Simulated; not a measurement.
# Si2Se2Zr2, r2SCAN: a self-consistent calculation at fixed positions

Program: an electronic-structure code (development build), plane waves with its own PAW datasets. The cell matches entry 9008350 of the Crystallography Open Database, at 1.025 times its volume per atom.

## Input

Lengths are in Å, energies in eV and positions fractional. Keys for the starting density, mixing and convergence are left out.

```yaml
crystal:
  lattice:
    - [3.654478, 0.0, 0.0]
    - [0.0, 3.654478, 0.0]
    - [0.0, 0.0, 8.430307]
  atoms:
    - { symbol: Si, position: [0.0, 0.0, 0.0] }
    - { symbol: Si, position: [0.5, 0.5, 0.0] }
    - { symbol: Se, position: [0.5, 0.0, 0.6219] }
    - { symbol: Se, position: [0.0, 0.5, 0.3781] }
    - { symbol: Zr, position: [0.5, 0.0, 0.2574] }
    - { symbol: Zr, position: [0.0, 0.5, 0.7426] }
kpoints:
  mp_grid: { grid: [5, 5, 2], shift: [0.5, 0.5, 0.0] }
magnetization:
  spin_polarized: false
scf:
  occupations: { method: fermi_dirac }
  lower_state_search: "off"
hamiltonian:
  pseudopotentials: { kind: paw }
  xc: r2scan
basis:
  ecutwfc: 500
```

## Result

- Free energy: -20631.6475 eV per cell, -3438.6079 eV per atom (its zero depends on the PAW datasets)
- Energy extrapolated to zero smearing: -20631.6208 eV per cell
- Valence electrons: 64
- k-points at the start of the run: 12
- Spin: not polarised

Electrons near each atom are the smooth valence density's integral over a sphere (radii in Å: Si 1.40, Se 1.40, Zr 1.40). The spheres may overlap, only waves up to 11 Å⁻¹ are summed, and the values aren't ionic charges.

| Atom | Electrons |
|---|---|
| Si 1 | 3.49 |
| Si 2 | 3.49 |
| Se 3 | 15.22 |
| Se 4 | 15.22 |
| Zr 5 | 10.01 |
| Zr 6 | 10.01 |

Long-wave Fourier components of the smooth valence density, as its integral over the cell times exp(-iG·r), in electrons:

| h k l | d, Å | Re | Im |
|---|---|---|---|
| 0 0 1 | 8.430 | -15.9 | 0.00 |
| 0 0 2 | 4.215 | -10.8 | 0.00 |
| 0 1 1 | 3.353 | 0.00 | 2.95 |
| 0 1 -1 | 3.353 | 0.00 | -2.95 |
| 1 0 1 | 3.353 | 0.00 | -2.95 |
| 1 0 -1 | 3.353 | 0.00 | 2.95 |
| 0 0 3 | 2.810 | 16.8 | 0.00 |
| 0 1 2 | 2.761 | 0.00 | -19.8 |
| 0 1 -2 | 2.761 | 0.00 | 19.8 |
| 1 0 2 | 2.761 | 0.00 | 19.8 |
| 1 0 -2 | 2.761 | 0.00 | -19.8 |
| 1 1 0 | 2.584 | -28.0 | 0.00 |
| 1 -1 0 | 2.584 | -28.0 | 0.00 |
| 1 1 1 | 2.471 | 15.0 | 0.00 |

This state isn't known to be the ground state.
